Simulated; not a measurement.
# O6Cr2, PBE with spin-orbit coupling: a self-consistent calculation at fixed positions

Program: an electronic-structure code (development build), plane waves with its own PAW datasets. The cell is strained, with displaced atoms. It was generated, and needn't be a real material.

## Input

Lengths are in Å, energies in eV and positions fractional. Keys for the starting density, mixing and convergence are left out.

```yaml
crystal:
  lattice:
    - [2.47416757, 4.35312, -0.00067847]
    - [2.44422749, -4.33636377, 0.012809]
    - [-0.01454701, 0.00905207, -5.8030683]
  atoms:
    - { symbol: O, position: [0.15343007, 0.46848279, 0.7521591] }
    - { symbol: O, position: [0.44261078, 0.10311027, 0.23314159] }
    - { symbol: Cr, position: [0.92124678, 0.12957363, 0.75317591] }
    - { symbol: Cr, position: [0.09039815, 0.88469246, 0.25323437] }
    - { symbol: O, position: [0.89712747, 0.89691508, 0.00865783] }
    - { symbol: O, position: [0.85843019, 0.87648789, 0.48068583] }
    - { symbol: O, position: [0.68662081, 0.22826295, 0.75665882] }
    - { symbol: O, position: [0.22358978, 0.6559761, 0.23146893] }
kpoints:
  mp_grid: { grid: [4, 4, 3], shift: [0.0, 0.0, 0.5] }
magnetization:
  noncollinear: true
  spin_orbit: true
scf:
  occupations: { method: gaussian, width: 0.0113 }
hamiltonian:
  pseudopotentials: { kind: paw_fr }
  xc: pbe
basis:
  ecutwfc: 420
```

## Result

- Free energy: -10153.9309 eV per cell, -1269.2414 eV per atom (its zero depends on the PAW datasets)
- Energy extrapolated to zero smearing: -10153.9309 eV per cell
- Valence electrons: 64
- k-points at the start of the run: 26
- Spin: spinor wavefunctions, with every site's spin moment under 0.01 μB

Electrons near each atom are the smooth valence density's integral over a sphere (radii in Å: O 0.95, Cr 1.40). The spheres may overlap, only waves up to 11 Å⁻¹ are summed, and the values aren't ionic charges.

| Atom | Electrons |
|---|---|
| O 1 | 5.85 |
| O 2 | 5.75 |
| Cr 3 | 16.91 |
| Cr 4 | 16.85 |
| O 5 | 5.69 |
| O 6 | 5.66 |
| O 7 | 5.82 |
| O 8 | 5.67 |

Long-wave Fourier components of the smooth valence density, as its integral over the cell times exp(-iG·r), in electrons:

| h k l | d, Å | Re | Im |
|---|---|---|---|
| 0 0 1 | 5.803 | 1.59 | -1.04 |
| 1 -1 0 | 4.345 | 1.72 | 1.84 |
| 1 0 0 | 4.293 | 23.2 | 0.10 |
| 0 1 0 | 4.268 | 20.3 | 1.17 |
| 1 -1 1 | 3.483 | -25.2 | -1.00 |
| 1 -1 -1 | 3.473 | 23.3 | 0.27 |
| 1 0 -1 | 3.456 | 16.7 | -5.53 |
| 0 1 -1 | 3.448 | -20.5 | 5.62 |
| 1 0 1 | 3.446 | -15.9 | 3.07 |
| 0 1 1 | 3.428 | 21.4 | -7.15 |
| 0 0 2 | 2.901 | -26.4 | -0.12 |
| 2 -1 0 | 2.503 | 6.87 | 13.3 |
| 1 -2 0 | 2.488 | 3.07 | -14.3 |
| 1 1 0 | 2.459 | 15.8 | 14.3 |

This state isn't known to be the ground state.
